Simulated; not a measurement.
# O4BrYbTi2, a composed functional: a self-consistent calculation at fixed positions

Program: an electronic-structure code (development build), plane waves with its own PAW datasets. The cell is disordered. It was generated, and needn't be a real material.

## Input

Lengths are in Å, energies in eV and positions fractional. Keys for the starting density, mixing and convergence are left out.

```yaml
crystal:
  lattice:
    - [5.302791, -0.678656, -0.941786]
    - [-0.498335, 4.920371, 0.17307]
    - [0.389627, 0.020087, 4.038694]
  atoms:
    - { symbol: O, position: [0.018779, 0.094745, 0.943242] }
    - { symbol: O, position: [0.836316, 0.164864, 0.50053] }
    - { symbol: O, position: [0.538234, 0.819629, 0.229375] }
    - { symbol: O, position: [0.984034, 0.909916, 0.497872] }
    - { symbol: Br, position: [0.707205, 0.657585, 0.724778] }
    - { symbol: Yb, position: [0.086458, 0.562655, 0.171176] }
    - { symbol: Ti, position: [0.542558, 0.347904, 0.216949] }
    - { symbol: Ti, position: [0.383252, 0.960985, 0.710942] }
kpoints:
  mp_grid: { grid: [4, 4, 5], shift: [0.0, 0.0, 0.5] }
magnetization:
  spin_polarized: false
scf:
  occupations: { method: fermi_dirac }
  lower_state_search: "off"
hamiltonian:
  pseudopotentials: { kind: paw }
  xc: { exchange: rpbe, correlation: pbe }
total_charge: 2
basis:
  ecutwfc: 420
```

## Result

- Free energy: -23896.9728 eV per cell, -2987.1216 eV per atom (its zero depends on the PAW datasets)
- Energy extrapolated to zero smearing: -23896.8234 eV per cell
- Valence electrons: 77
- k-points at the start of the run: 42
- Spin: not polarised

Electrons near each atom are the smooth valence density's integral over a sphere (radii in Å: O 0.95, Br 1.40, Yb 1.40, Ti 1.40). The spheres may overlap, only waves up to 11 Å⁻¹ are summed, and the values aren't ionic charges.

| Atom | Electrons |
|---|---|
| O 1 | 5.32 |
| O 2 | 5.40 |
| O 3 | 5.49 |
| O 4 | 5.50 |
| Br 5 | 6.29 |
| Yb 6 | 21.92 |
| Ti 7 | 10.63 |
| Ti 8 | 10.55 |

Long-wave Fourier components of the smooth valence density, as its integral over the cell times exp(-iG·r), in electrons:

| h k l | d, Å | Re | Im |
|---|---|---|---|
| 1 0 0 | 5.270 | 7.83 | -3.79 |
| 0 1 0 | 4.817 | -3.63 | 6.41 |
| 0 0 1 | 4.044 | 3.52 | -16.0 |
| 1 -1 0 | 4.042 | -13.9 | -1.27 |
| 1 0 -1 | 3.331 | 6.60 | -1.60 |
| 1 1 0 | 3.211 | -1.78 | 5.88 |
| 0 1 1 | 3.116 | -11.2 | 23.0 |
| 1 0 1 | 3.099 | 1.40 | -13.5 |
| 0 1 -1 | 3.079 | -12.6 | -21.6 |
| 1 -1 -1 | 2.961 | -7.33 | -8.97 |
| 1 -1 1 | 2.767 | -0.94 | 11.1 |
| 2 0 0 | 2.635 | 21.0 | -9.96 |
| 2 -1 0 | 2.571 | -6.46 | 19.8 |
| 1 1 -1 | 2.562 | -25.4 | 1.28 |

This state isn't known to be the ground state.
